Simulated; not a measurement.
# O6Cd2Ge2P, a composed functional: a self-consistent calculation at fixed positions

Program: an electronic-structure code (development build), plane waves with its own PAW datasets. The cell is a crystal's, with a point defect. It was generated, and needn't be a real material.

## Input

Lengths are in Å, energies in eV and positions fractional. Keys for the starting density, mixing and convergence are left out.

```yaml
crystal:
  lattice:
    - [2.654787, 4.561789, 0.029017]
    - [-2.628149, 4.54641, 0.017554]
    - [0.002311, -3.009815, 5.195432]
  atoms:
    - { symbol: O, position: [0.610483, 0.986175, 0.737503] }
    - { symbol: O, position: [0.203852, 0.513339, 0.701954] }
    - { symbol: O, position: [0.966549, 0.221406, 0.715921] }
    - { symbol: O, position: [0.410205, 0.030856, 0.254739] }
    - { symbol: O, position: [0.84174, 0.382336, 0.308076] }
    - { symbol: O, position: [0.054748, 0.838086, 0.300895] }
    - { symbol: Cd, position: [0.338125, 0.382251, 0.13017] }
    - { symbol: Cd, position: [0.610863, 0.65698, 0.887939] }
    - { symbol: Ge, position: [0.155352, 0.196386, 0.485888] }
    - { symbol: Ge, position: [0.861717, 0.795497, 0.531592] }
    - { symbol: P, position: [0.875978, 0.020811, 0.052094] }
kpoints:
  mp_grid: { grid: [4, 4, 4], shift: [0.5, 0.0, 0.5] }
magnetization:
  spin_polarized: false
scf:
  occupations: { method: gaussian, width: 0.2071 }
  lower_state_search: "off"
hamiltonian:
  pseudopotentials: { kind: paw }
  xc: { exchange: r2scan, correlation: pbe }
basis:
  ecutwfc: 500
```

## Result

- Free energy: -29301.8394 eV per cell, -2663.8036 eV per atom (its zero depends on the PAW datasets)
- Energy extrapolated to zero smearing: -29301.8014 eV per cell
- Valence electrons: 109
- k-points at the start of the run: 32
- Spin: not polarised

Electrons near each atom are the smooth valence density's integral over a sphere (radii in Å: O 0.95, Cd 1.40, Ge 1.40, P 1.39). The spheres may overlap, only waves up to 11 Å⁻¹ are summed, and the values aren't ionic charges.

| Atom | Electrons |
|---|---|
| O 1 | 5.86 |
| O 2 | 5.93 |
| O 3 | 5.68 |
| O 4 | 5.70 |
| O 5 | 6.05 |
| O 6 | 5.85 |
| Cd 7 | 18.81 |
| Cd 8 | 18.72 |
| Ge 9 | 15.53 |
| Ge 10 | 13.61 |
| P 11 | 5.89 |

Long-wave Fourier components of the smooth valence density, as its integral over the cell times exp(-iG·r), in electrons:

| h k l | d, Å | Re | Im |
|---|---|---|---|
| 0 0 1 | 5.211 | -2.39 | -0.94 |
| 1 0 0 | 4.407 | 0.73 | -2.80 |
| 0 1 0 | 4.378 | -5.86 | -2.06 |
| 1 1 -1 | 4.360 | -2.90 | 3.63 |
| 1 1 0 | 3.952 | -18.2 | 1.31 |
| 1 0 -1 | 3.937 | -11.4 | 2.86 |
| 0 1 -1 | 3.935 | -2.02 | 3.99 |
| 1 0 1 | 2.986 | -41.5 | -0.79 |
| 0 1 1 | 2.969 | -28.1 | 2.39 |
| 1 1 -2 | 2.951 | -39.3 | -5.87 |
| 1 -1 0 | 2.641 | 30.3 | 9.46 |
| 2 1 -1 | 2.639 | 28.1 | 9.76 |
| 1 2 -1 | 2.626 | 33.4 | -0.63 |
| 0 0 2 | 2.605 | -2.29 | -1.95 |

This state isn't known to be the ground state.
